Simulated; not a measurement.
# TaAl3, PBE: a self-consistent calculation at fixed positions

Program: an electronic-structure code (development build), plane waves with its own PAW datasets. The cell is strained, with displaced atoms. It was generated, and needn't be a real material.

## Input

Lengths are in Å, energies in eV and positions fractional. Keys for the starting density, mixing and convergence are left out.

```yaml
crystal:
  lattice:
    - [0.020555, 3.767752, -0.00649]
    - [3.775255, 0.020555, 0.000598]
    - [1.89724, 1.901367, -4.111287]
  atoms:
    - { symbol: Ta, position: [0.564402, 0.44527, 0.948632] }
    - { symbol: Al, position: [0.0087, 0.033634, 0.981343] }
    - { symbol: Al, position: [0.759306, 0.228373, 0.443578] }
    - { symbol: Al, position: [0.267587, 0.618551, 0.4747] }
kpoints:
  mp_grid: { grid: [5, 5, 5], shift: [0.0, 0.0, 0.0] }
magnetization:
  spin_polarized: false
scf:
  occupations: { method: tetrahedron }
  lower_state_search: "off"
hamiltonian:
  pseudopotentials: { kind: paw }
  xc: pbe
basis:
  ecutwfc: 420
```

## Result

- Free energy: -11543.8766 eV per cell, -2885.9692 eV per atom (its zero depends on the PAW datasets)
- Valence electrons: 22
- k-points at the start of the run: 63
- Spin: not polarised

Electrons near each atom are the smooth valence density's integral over a sphere (radii in Å: Ta 1.40, Al 1.40). The spheres may overlap, only waves up to 11 Å⁻¹ are summed, and the values aren't ionic charges.

| Atom | Electrons |
|---|---|
| Ta 1 | 11.62 |
| Al 2 | 2.81 |
| Al 3 | 2.63 |
| Al 4 | 2.66 |

Long-wave Fourier components of the smooth valence density, as its integral over the cell times exp(-iG·r), in electrons:

| h k l | d, Å | Re | Im |
|---|---|---|---|
| 0 0 1 | 4.108 | 7.21 | 2.31 |
| 0 1 0 | 3.431 | -6.96 | -3.17 |
| 0 1 1 | 3.430 | -4.82 | -4.61 |
| 1 0 1 | 3.429 | -6.58 | 0.78 |
| 1 0 0 | 3.420 | -6.24 | 3.02 |
| 1 1 1 | 2.681 | 5.39 | 1.02 |
| 1 -1 0 | 2.652 | 3.93 | -3.49 |
| 1 1 2 | 2.248 | 3.52 | 2.34 |
| 1 1 0 | 2.243 | 4.26 | -0.26 |
| 1 -1 1 | 2.231 | 3.71 | -1.70 |
| 1 -1 -1 | 2.226 | 1.89 | -3.57 |
| 1 0 2 | 2.219 | -4.00 | -0.99 |
| 0 1 -1 | 2.217 | -4.08 | -0.10 |
| 0 1 2 | 2.216 | -2.25 | -3.44 |

This state isn't known to be the ground state.
